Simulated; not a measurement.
# Ni2F4, r2SCANh: a self-consistent calculation at fixed positions

Program: an electronic-structure code (development build), plane waves with its own PAW datasets. The cell matches entry 9007538 of the Crystallography Open Database, at 1.049 times its volume per atom.

## Input

Lengths are in Å, energies in eV and positions fractional. Keys for the starting density, mixing and convergence are left out.

```yaml
crystal:
  lattice:
    - [4.724976, 0.0, 0.0]
    - [0.0, 4.724976, 0.0]
    - [0.0, 0.0, 3.133658]
  atoms:
    - { symbol: Ni, position: [0.0, 0.0, 0.0], spin: -2.0 }
    - { symbol: Ni, position: [0.5, 0.5, 0.5], spin: 2.0 }
    - { symbol: F, position: [0.3012, 0.3012, 0.0], spin: 0.0 }
    - { symbol: F, position: [0.1988, 0.8012, 0.5], spin: 0.0 }
    - { symbol: F, position: [0.6988, 0.6988, 0.0], spin: 0.0 }
    - { symbol: F, position: [0.8012, 0.1988, 0.5], spin: 0.0 }
kpoints:
  mp_grid: { grid: [2, 2, 4], shift: [0, 0, 0] }
magnetization:
  spin_polarized: true
scf:
  occupations: { method: cold, width: 0.0163 }
hamiltonian:
  pseudopotentials: { kind: paw }
  xc: r2scanh
basis:
  ecutwfc: 500
```

## Result

The hybrid ran on the mesh above. Its free energy and density were then corrected to a 4×4×6 mesh, by adding the change that an r2SCAN run showed between the two meshes.

- Free energy: -14929.6619 eV per cell, -2488.2770 eV per atom (its zero depends on the PAW datasets)
- Valence electrons: 64
- k-points at the start of the run: 9
- Spin: collinear
- Total spin moment of the cell: about 0.0 μB

Electrons near each atom are the smooth valence density's integral over a sphere (radii in Å: Ni 1.38, F 0.96). The spheres may overlap, only waves up to 11 Å⁻¹ are summed, and the values aren't ionic charges. The spin moments are the program's own, from other spheres that don't overlap.

| Atom | Electrons | Spin moment, μB |
|---|---|---|
| Ni 1 | 17.39 | -1.75 |
| Ni 2 | 17.39 | 1.75 |
| F 3 | 6.77 | 0.03 |
| F 4 | 6.77 | -0.03 |
| F 5 | 6.77 | 0.03 |
| F 6 | 6.77 | -0.03 |

Long-wave Fourier components of the smooth valence density, as its integral over the cell times exp(-iG·r), in electrons:

| h k l | d, Å | Re | Im |
|---|---|---|---|
| 1 1 0 | 3.341 | 30.2 | 0.00 |
| 1 -1 0 | 3.341 | 30.2 | 0.00 |
| 0 1 1 | 2.611 | 18.6 | 0.00 |
| 0 1 -1 | 2.611 | 18.6 | 0.00 |
| 1 0 1 | 2.611 | 18.6 | 0.00 |
| 1 0 -1 | 2.611 | 18.6 | 0.00 |
| 0 2 0 | 2.362 | 8.68 | 0.00 |
| 2 0 0 | 2.362 | 8.68 | 0.00 |
| 1 1 1 | 2.286 | -16.4 | 0.00 |
| 1 1 -1 | 2.286 | -16.4 | 0.00 |
| 1 -1 1 | 2.286 | 16.4 | 0.00 |
| 1 -1 -1 | 2.286 | 16.4 | 0.00 |
| 1 2 0 | 2.113 | 9.66 | 0.00 |
| 1 -2 0 | 2.113 | -9.66 | 0.00 |

This state isn't known to be the ground state.
